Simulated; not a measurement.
# TbAs, PBE: a self-consistent calculation at fixed positions

Program: an electronic-structure code (development build), plane waves with its own PAW datasets. The cell matches entry 1008992 of the Crystallography Open Database, at 1.028 times its volume per atom.

## Input

Lengths are in Å, energies in eV and positions fractional. Keys for the starting density, mixing and convergence are left out.

```yaml
crystal:
  lattice:
    - [0.0, 2.939431, 2.939431]
    - [2.939431, 0.0, 2.939431]
    - [2.939431, 2.939431, 0.0]
  atoms:
    - { symbol: Tb, position: [0.0, 0.0, 0.0] }
    - { symbol: As, position: [0.5, 0.5, 0.5] }
kpoints:
  mp_grid: { grid: [5, 5, 5], shift: [0.0, 0.0, 0.0] }
magnetization:
  spin_polarized: false
scf:
  occupations: { method: fermi_dirac }
  lower_state_search: "off"
hamiltonian:
  pseudopotentials: { kind: paw }
  xc: pbe
basis:
  ecutwfc: 420
```

## Result

- Free energy: -14797.5690 eV per cell, -7398.7845 eV per atom (its zero depends on the PAW datasets)
- Energy extrapolated to zero smearing: -14797.1609 eV per cell
- Valence electrons: 34
- k-points at the start of the run: 10
- Spin: not polarised

Electrons near each atom are the smooth valence density's integral over a sphere (radii in Å: Tb 1.40, As 1.40). The spheres may overlap, only waves up to 11 Å⁻¹ are summed, and the values aren't ionic charges.

| Atom | Electrons |
|---|---|
| Tb 1 | 16.84 |
| As 2 | 14.17 |

Long-wave Fourier components of the smooth valence density, as its integral over the cell times exp(-iG·r), in electrons:

| h k l | d, Å | Re | Im |
|---|---|---|---|
| 0 0 1 | 3.394 | 1.75 | 0.00 |
| 0 1 0 | 3.394 | 1.75 | 0.00 |
| 1 0 0 | 3.394 | 1.75 | 0.00 |
| 1 1 1 | 3.394 | 1.75 | 0.00 |
| 0 1 1 | 2.939 | 21.4 | 0.00 |
| 1 0 1 | 2.939 | 21.4 | 0.00 |
| 1 1 0 | 2.939 | 21.4 | 0.00 |
| 1 2 1 | 2.079 | 15.5 | 0.00 |
| 2 1 1 | 2.079 | 15.5 | 0.00 |
| 0 1 -1 | 2.079 | 15.5 | 0.00 |
| 1 0 -1 | 2.079 | 15.5 | 0.00 |
| 1 1 2 | 2.079 | 15.5 | 0.00 |
| 1 -1 0 | 2.079 | 15.5 | 0.00 |
| 0 1 2 | 1.772 | 0.26 | 0.00 |

This state isn't known to be the ground state.
